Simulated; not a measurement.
# Mn2Au4, RPBE with spin-orbit coupling: a self-consistent calculation at fixed positions

Program: an electronic-structure code (development build), plane waves with its own PAW datasets. The cell matches entry 2310083 of the Crystallography Open Database, at 0.980 times its volume per atom.

## Input

Lengths are in Å, energies in eV and positions fractional. Keys for the starting density, mixing and convergence are left out.

```yaml
crystal:
  lattice:
    - [0.0, 0.0, 8.53433661]
    - [3.34042994, 0.0, 0.0]
    - [0.0, 3.34042994, 0.0]
  atoms:
    - { symbol: Mn, position: [0.0, 0.0, 0.0], spin: 4.5, spin_axis: [0.0, 0.0, 1.0] }
    - { symbol: Mn, position: [0.5, 0.5, 0.5], spin: 4.5, spin_axis: [0.0, 0.0, 1.0] }
    - { symbol: Au, position: [0.35, 0.0, 0.0] }
    - { symbol: Au, position: [0.85, 0.5, 0.5] }
    - { symbol: Au, position: [0.15, 0.5, 0.5] }
    - { symbol: Au, position: [0.65, 0.0, 0.0] }
kpoints:
  mp_grid: { grid: [2, 5, 5], shift: [0.0, 0.0, 0.0] }
magnetization:
  noncollinear: true
  spin_orbit: true
scf:
  occupations: { method: fermi_dirac }
hamiltonian:
  pseudopotentials: { kind: paw_fr }
  xc: rpbe
basis:
  ecutwfc: 420
```

## Result

- Free energy: -60611.1092 eV per cell, -10101.8515 eV per atom (its zero depends on the PAW datasets)
- Energy extrapolated to zero smearing: -60611.0691 eV per cell
- Valence electrons: 106
- k-points at the start of the run: 12
- Spin: spinor wavefunctions
- Total spin moment of the cell: about (0.0, 0.0, 7.8) μB

Electrons near each atom are the smooth valence density's integral over a sphere (radii in Å: Mn 1.40, Au 1.40). The spheres may overlap, only waves up to 11 Å⁻¹ are summed, and the values aren't ionic charges. The spin moments are the program's own, under a smooth weight round each atom that overlaps its neighbours', so an atom can show some of a neighbour's spin and they needn't add up to the total.

| Atom | Electrons | Spin moment (x, y, z), μB |
|---|---|---|
| Mn 1 | 14.36 | 0.00, 0.00, 3.51 |
| Mn 2 | 14.36 | 0.00, 0.00, 3.51 |
| Au 3 | 18.02 | 0.00, 0.00, 0.08 |
| Au 4 | 18.02 | 0.00, 0.00, 0.08 |
| Au 5 | 18.02 | 0.00, 0.00, 0.08 |
| Au 6 | 18.02 | 0.00, 0.00, 0.08 |

Long-wave Fourier components of the smooth valence density, as its integral over the cell times exp(-iG·r), in electrons:

| h k l | d, Å | Re | Im |
|---|---|---|---|
| 2 0 0 | 4.267 | 6.29 | 0.00 |
| 1 0 1 | 3.111 | -7.23 | 0.00 |
| 1 0 -1 | 3.111 | -7.23 | 0.00 |
| 1 1 0 | 3.111 | -7.23 | 0.00 |
| 1 -1 0 | 3.111 | -7.23 | 0.00 |
| 0 1 1 | 2.362 | 53.4 | 0.00 |
| 0 1 -1 | 2.362 | 53.4 | 0.00 |
| 3 0 1 | 2.166 | 46.5 | 0.00 |
| 3 0 -1 | 2.166 | 46.5 | 0.00 |
| 3 1 0 | 2.166 | 46.5 | 0.00 |
| 3 -1 0 | 2.166 | 46.5 | 0.00 |
| 4 0 0 | 2.134 | -9.38 | 0.00 |
| 2 1 1 | 2.067 | 6.42 | 0.00 |
| 2 1 -1 | 2.067 | 6.42 | 0.00 |

This state isn't known to be the ground state.
